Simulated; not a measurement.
# Cu2S4SnFe, PBE: a self-consistent calculation at fixed positions

Program: an electronic-structure code (development build), plane waves with its own PAW datasets. The cell matches entry 1521529 of the Crystallography Open Database, at 1.046 times its volume per atom.

## Input

Lengths are in Å, energies in eV and positions fractional. Keys for the starting density, mixing and convergence are left out.

```yaml
crystal:
  lattice:
    - [5.4959179, 0.0, 0.0]
    - [0.0, 5.4959179, 0.0]
    - [0.0, 0.0, 5.4959179]
  atoms:
    - { symbol: Cu, position: [0.0, 0.5, 0.5003], spin: 1.0 }
    - { symbol: Cu, position: [0.5, 0.0, 0.4997], spin: 1.0 }
    - { symbol: S, position: [0.2552, 0.2551, 0.2554] }
    - { symbol: S, position: [0.2551, 0.7448, 0.7446] }
    - { symbol: S, position: [0.7448, 0.7449, 0.2554] }
    - { symbol: S, position: [0.7449, 0.2552, 0.7446] }
    - { symbol: Sn, position: [0.0, 0.0, 0.0] }
    - { symbol: Fe, position: [0.5, 0.5, 0.0], spin: -4.0 }
kpoints:
  mp_grid: { grid: [4, 4, 4], shift: [0.5, 0.5, 0.5] }
magnetization:
  spin_polarized: true
scf:
  occupations: { method: fermi_dirac, width: 0.0109 }
hamiltonian:
  pseudopotentials: { kind: paw }
  xc: pbe
basis:
  ecutwfc: 420
```

## Result

- Free energy: -27365.8135 eV per cell, -3420.7267 eV per atom (its zero depends on the PAW datasets)
- Energy extrapolated to zero smearing: -27365.8135 eV per cell
- Valence electrons: 92
- k-points at the start of the run: 8
- Spin: collinear
- Total spin moment of the cell: about -4.0 μB

Electrons near each atom are the smooth valence density's integral over a sphere (radii in Å: Cu 1.40, S 1.32, Sn 1.40, Fe 1.40). The spheres may overlap, only waves up to 11 Å⁻¹ are summed, and the values aren't ionic charges. The spin moments are the program's own, from other spheres that don't overlap.

| Atom | Electrons | Spin moment, μB |
|---|---|---|
| Cu 1 | 18.58 | -0.09 |
| Cu 2 | 18.58 | -0.09 |
| S 3 | 5.43 | -0.06 |
| S 4 | 5.43 | -0.06 |
| S 5 | 5.43 | -0.06 |
| S 6 | 5.43 | -0.06 |
| Sn 7 | 12.38 | 0.00 |
| Fe 8 | 15.40 | -3.13 |

Long-wave Fourier components of the smooth valence density, as the integral over the cell of the density times exp(-iG·r), in electrons:

| h k l | d, Å | Re | Im |
|---|---|---|---|
| 0 0 1 | 5.496 | -9.73 | 0.00 |
| 0 1 0 | 5.496 | -3.35 | 0.00 |
| 1 0 0 | 5.496 | -3.35 | 0.00 |
| 0 1 1 | 3.886 | -3.11 | -0.07 |
| 0 1 -1 | 3.886 | -3.11 | 0.07 |
| 1 0 1 | 3.886 | -3.11 | 0.07 |
| 1 0 -1 | 3.886 | -3.11 | -0.07 |
| 1 1 0 | 3.886 | -9.59 | 0.00 |
| 1 -1 0 | 3.886 | -9.59 | 0.00 |
| 1 1 1 | 3.173 | 50.0 | 11.5 |
| 1 1 -1 | 3.173 | 50.0 | -11.5 |
| 1 -1 1 | 3.173 | 50.0 | -11.5 |
| 1 -1 -1 | 3.173 | 50.0 | 11.5 |
| 0 0 2 | 2.748 | 37.4 | 0.00 |

This state isn't known to be the ground state.
